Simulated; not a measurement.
# NbH2, a composed functional: a self-consistent calculation at fixed positions

Program: an electronic-structure code (development build), plane waves with its own PAW datasets. The cell is a crystal's, with a point defect. It was generated, and needn't be a real material.

## Input

Lengths are in Å, energies in eV and positions fractional. Keys for the starting density, mixing and convergence are left out.

```yaml
crystal:
  lattice:
    - [-0.035816, 2.191692, 2.213481]
    - [2.312048, -0.061546, 2.239211]
    - [2.252227, 2.157601, -0.001725]
  atoms:
    - { symbol: Nb, position: [0.139837, 0.273706, 0.289987] }
    - { symbol: H, position: [0.766594, 0.782393, 0.644487] }
    - { symbol: H, position: [0.014847, 0.959954, 0.998134] }
kpoints:
  mp_grid: { grid: [4, 4, 4], shift: [0, 0, 0] }
magnetization:
  spin_polarized: false
scf:
  occupations: { method: fermi_dirac }
hamiltonian:
  pseudopotentials: { kind: paw }
  xc:
    exchange: pbe
    correlation: pbe
    exx: { coeff: 0.169, omega: 0.211 }
basis:
  ecutwfc: 420
```

## Result

The hybrid ran on the mesh above. Its free energy and density were then corrected to a 7×7×7 mesh, by adding the change that a PBE run showed between the two meshes.

- Free energy: -4585.3781 eV per cell, -1528.4594 eV per atom (its zero depends on the PAW datasets)
- Valence electrons: 15
- k-points at the start of the run: 36
- Spin: not polarised

Electrons near each atom are the smooth valence density's integral over a sphere (radii in Å: Nb 1.40, H 0.66). The spheres may overlap, only waves up to 11 Å⁻¹ are summed, and the values aren't ionic charges.

| Atom | Electrons |
|---|---|
| Nb 1 | 11.55 |
| H 2 | 0.67 |
| H 3 | 0.79 |

Long-wave Fourier components of the smooth valence density, as its integral over the cell times exp(-iG·r), in electrons:

| h k l | d, Å | Re | Im |
|---|---|---|---|
| 0 1 0 | 2.646 | -0.19 | -5.00 |
| 1 0 0 | 2.606 | 4.29 | -3.89 |
| 0 0 1 | 2.555 | -1.21 | -4.89 |
| 1 1 1 | 2.551 | -0.84 | 4.82 |
| 0 1 1 | 2.298 | -4.23 | 1.77 |
| 1 1 0 | 2.227 | -3.72 | -2.07 |
| 1 0 1 | 2.204 | -3.84 | -2.17 |
| 1 -1 0 | 1.625 | 2.15 | 1.62 |
| 1 2 1 | 1.608 | 2.76 | 0.48 |
| 1 0 -1 | 1.591 | 1.79 | 1.50 |
| 0 1 -1 | 1.576 | 2.60 | 0.06 |
| 1 1 2 | 1.558 | 2.49 | 0.39 |
| 2 1 1 | 1.557 | 1.70 | 1.78 |
| 0 2 1 | 1.399 | 0.96 | 1.13 |

This state isn't known to be the ground state.
